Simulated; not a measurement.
# SLu, a composed functional: a self-consistent calculation at fixed positions

Program: an electronic-structure code (development build), plane waves with its own PAW datasets. The cell is a known structure type with other elements put in, then strained and with its atoms displaced. It was generated, and needn't be a real material.

## Input

Lengths are in Å, energies in eV and positions fractional. Keys for the starting density, mixing and convergence are left out.

```yaml
crystal:
  lattice:
    - [-0.002597, 2.767701, 2.808073]
    - [2.790635, 0.040627, 2.764848]
    - [2.841834, 2.775675, -0.010571]
  atoms:
    - { symbol: S, position: [0.493106, 0.57209, 0.499778] }
    - { symbol: Lu, position: [0.985617, 0.005345, 0.03719] }
kpoints:
  mp_grid: { grid: [6, 6, 6], shift: [0.0, 0.5, 0.5] }
magnetization:
  spin_polarized: false
scf:
  occupations: { method: fermi_dirac }
  lower_state_search: "off"
hamiltonian:
  pseudopotentials: { kind: paw }
  xc: { exchange: { slater: 0.11, rpw86: 0.89 }, correlation: pbe }
basis:
  ecutwfc: 420
```

## Result

- Free energy: -15672.2126 eV per cell, -7836.1063 eV per atom (its zero depends on the PAW datasets)
- Energy extrapolated to zero smearing: -15672.1932 eV per cell
- Valence electrons: 31
- k-points at the start of the run: 108
- Spin: not polarised

Electrons near each atom are the smooth valence density's integral over a sphere (radii in Å: S 1.32, Lu 1.40). The spheres may overlap, only waves up to 11 Å⁻¹ are summed, and the values aren't ionic charges.

| Atom | Electrons |
|---|---|
| S 1 | 5.49 |
| Lu 2 | 22.89 |

Long-wave Fourier components of the smooth valence density, as the integral over the cell of the density times exp(-iG·r), in electrons:

| h k l | d, Å | Re | Im |
|---|---|---|---|
| 0 0 1 | 3.244 | 14.4 | -4.18 |
| 1 0 0 | 3.232 | 14.8 | 1.49 |
| 1 1 1 | 3.228 | 14.9 | -1.93 |
| 0 1 0 | 3.166 | 15.1 | 0.72 |
| 0 1 1 | 2.817 | 18.1 | -5.39 |
| 1 1 0 | 2.791 | 18.5 | 0.02 |
| 1 0 1 | 2.751 | 18.3 | -2.23 |
| 1 0 -1 | 2.002 | 12.7 | 4.02 |
| 1 1 2 | 1.986 | 12.1 | -5.28 |
| 2 1 1 | 1.971 | 13.0 | -1.34 |
| 1 2 1 | 1.964 | 12.5 | -3.16 |
| 1 -1 0 | 1.951 | 12.8 | 1.86 |
| 0 1 -1 | 1.948 | 12.6 | 2.09 |
| 0 1 2 | 1.709 | 8.92 | -4.94 |

This state isn't known to be the ground state.
